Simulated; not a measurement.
# Se8Pd5Tl, PBE: a self-consistent calculation at fixed positions

Program: an electronic-structure code (development build), plane waves with its own PAW datasets. The cell is a known structure type with other elements put in, at an estimated volume. It was generated, and needn't be a real material.

## Input

Lengths are in Å, energies in eV and positions fractional. Keys for the starting density, mixing and convergence are left out.

```yaml
crystal:
  lattice:
    - [0.0, 3.628628, 0.0]
    - [9.439056, -1.814314, 0.0]
    - [2.290784, 0.0, -8.731957]
  atoms:
    - { symbol: Se, position: [0.9262, 0.8524, 0.6613] }
    - { symbol: Se, position: [0.0738, 0.1476, 0.3387] }
    - { symbol: Pd, position: [0.7954, 0.5908, 0.8336] }
    - { symbol: Pd, position: [0.2046, 0.4092, 0.1664] }
    - { symbol: Se, position: [0.6681, 0.3362, 0.007] }
    - { symbol: Se, position: [0.3319, 0.6638, 0.993] }
    - { symbol: Pd, position: [0.1571, 0.3142, 0.5181] }
    - { symbol: Pd, position: [0.8429, 0.6858, 0.4819] }
    - { symbol: Se, position: [0.585, 0.17, 0.6789] }
    - { symbol: Se, position: [0.415, 0.83, 0.3211] }
    - { symbol: Se, position: [0.2604, 0.5208, 0.6575] }
    - { symbol: Se, position: [0.7396, 0.4792, 0.3425] }
    - { symbol: Pd, position: [0.5, 0.0, 0.5] }
    - { symbol: Tl, position: [0.0, 0.0, 0.0] }
kpoints:
  mp_grid: { grid: [5, 2, 2], shift: [0.0, 0.0, 0.0] }
magnetization:
  spin_polarized: false
scf:
  occupations: { method: methfessel_paxton, width: 0.0213 }
  lower_state_search: "off"
hamiltonian:
  pseudopotentials: { kind: paw }
  xc: pbe
basis:
  ecutwfc: 420
```

## Result

- Free energy: -90064.4121 eV per cell, -6433.1723 eV per atom (its zero depends on the PAW datasets)
- Energy extrapolated to zero smearing: -90064.4120 eV per cell
- Valence electrons: 231
- k-points at the start of the run: 12
- Spin: not polarised

Electrons near each atom are the smooth valence density's integral over a sphere (radii in Å: Se 1.40, Pd 1.40, Tl 1.40). The spheres may overlap, only waves up to 11 Å⁻¹ are summed, and the values aren't ionic charges.

| Atom | Electrons |
|---|---|
| Se 1 | 15.04 |
| Se 2 | 15.04 |
| Pd 3 | 17.44 |
| Pd 4 | 17.44 |
| Se 5 | 14.95 |
| Se 6 | 14.95 |
| Pd 7 | 17.43 |
| Pd 8 | 17.43 |
| Se 9 | 14.97 |
| Se 10 | 14.97 |
| Se 11 | 14.99 |
| Se 12 | 14.99 |
| Pd 13 | 17.49 |
| Tl 14 | 11.11 |

Long-wave Fourier components of the smooth valence density, as its integral over the cell times exp(-iG·r), in electrons:

| h k l | d, Å | Re | Im |
|---|---|---|---|
| 0 1 0 | 9.130 | -26.1 | 0.00 |
| 0 0 1 | 8.732 | -37.3 | 0.00 |
| 0 1 1 | 7.304 | -34.0 | 0.00 |
| 0 1 -1 | 5.636 | -7.87 | 0.00 |
| 0 2 0 | 4.565 | 7.61 | 0.00 |
| 0 2 1 | 4.547 | 30.7 | 0.00 |
| 0 1 2 | 4.397 | -10.7 | 0.00 |
| 0 0 2 | 4.366 | 25.3 | 0.00 |
| 0 2 -1 | 3.680 | -19.8 | 0.00 |
| 0 2 2 | 3.652 | 14.9 | 0.00 |
| 0 1 -2 | 3.599 | 21.5 | 0.00 |
| 1 0 0 | 3.559 | 4.19 | 0.00 |
| 1 -1 0 | 3.559 | 4.19 | 0.00 |
| 1 0 1 | 3.354 | -20.6 | 0.00 |

This state isn't known to be the ground state.
